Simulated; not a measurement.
# BiHg2I4, a composed functional: a self-consistent calculation at fixed positions

Program: an electronic-structure code (development build), plane waves with its own PAW datasets. The cell is a known structure type with other elements put in, then strained and with its atoms displaced. It was generated, and needn't be a real material.

## Input

Lengths are in Å, energies in eV and positions fractional. Keys for the starting density, mixing and convergence are left out.

```yaml
crystal:
  lattice:
    - [6.401741, 0.048353, 0.044001]
    - [0.048353, 6.270129, 0.091368]
    - [0.044001, 0.091368, 6.379533]
  atoms:
    - { symbol: Bi, position: [0.984862, 0.99713, 0.98656] }
    - { symbol: Hg, position: [0.009342, 0.494931, 0.495516] }
    - { symbol: Hg, position: [0.496302, 0.008365, 0.506471] }
    - { symbol: I, position: [0.264132, 0.267154, 0.227483] }
    - { symbol: I, position: [0.271166, 0.715621, 0.784004] }
    - { symbol: I, position: [0.735927, 0.729383, 0.216545] }
    - { symbol: I, position: [0.735827, 0.271801, 0.795291] }
kpoints:
  mp_grid: { grid: [2, 2, 2], shift: [0, 0, 0] }
magnetization:
  spin_polarized: false
scf:
  occupations: { method: fermi_dirac, width: 0.0289 }
hamiltonian:
  pseudopotentials: { kind: paw }
  xc:
    exchange: pbe
    correlation: pbe
    exx: [{ coeff: 0.307, omega: 1.173 }, { coeff: 0.135 }]
basis:
  ecutwfc: 420
```

## Result

The hybrid ran on the mesh above. Its free energy and density were then corrected to a 3×3×3 mesh, by adding the change that a PBE run showed between the two meshes.

- Free energy: -70097.0816 eV per cell, -10013.8688 eV per atom (its zero depends on the PAW datasets)
- Valence electrons: 123
- k-points at the start of the run: 8
- Spin: not polarised

Electrons near each atom are the smooth valence density's integral over a sphere (radii in Å: Bi 1.40, Hg 1.40, I 1.40). The spheres may overlap, only waves up to 11 Å⁻¹ are summed, and the values aren't ionic charges.

| Atom | Electrons |
|---|---|
| Bi 1 | 12.90 |
| Hg 2 | 18.67 |
| Hg 3 | 18.66 |
| I 4 | 15.15 |
| I 5 | 15.14 |
| I 6 | 15.15 |
| I 7 | 15.18 |

Long-wave Fourier components of the smooth valence density, as its integral over the cell times exp(-iG·r), in electrons:

| h k l | d, Å | Re | Im |
|---|---|---|---|
| 1 0 0 | 6.401 | 6.53 | -0.21 |
| 0 0 1 | 6.377 | -10.5 | 0.82 |
| 0 1 0 | 6.268 | 3.78 | -1.49 |
| 1 0 1 | 4.548 | 9.60 | 3.40 |
| 0 1 1 | 4.536 | 8.76 | 2.09 |
| 1 1 0 | 4.512 | -20.9 | 2.34 |
| 1 0 -1 | 4.488 | 9.70 | 4.83 |
| 1 -1 0 | 4.445 | -20.0 | 2.34 |
| 0 1 -1 | 4.407 | 9.26 | 0.90 |
| 1 1 1 | 3.737 | 39.7 | 46.6 |
| 1 -1 -1 | 3.666 | 38.3 | 44.9 |
| 1 1 -1 | 3.632 | 40.4 | -45.6 |
| 1 -1 1 | 3.628 | 34.8 | -43.5 |
| 2 0 0 | 3.200 | -7.19 | 1.61 |

This state isn't known to be the ground state.
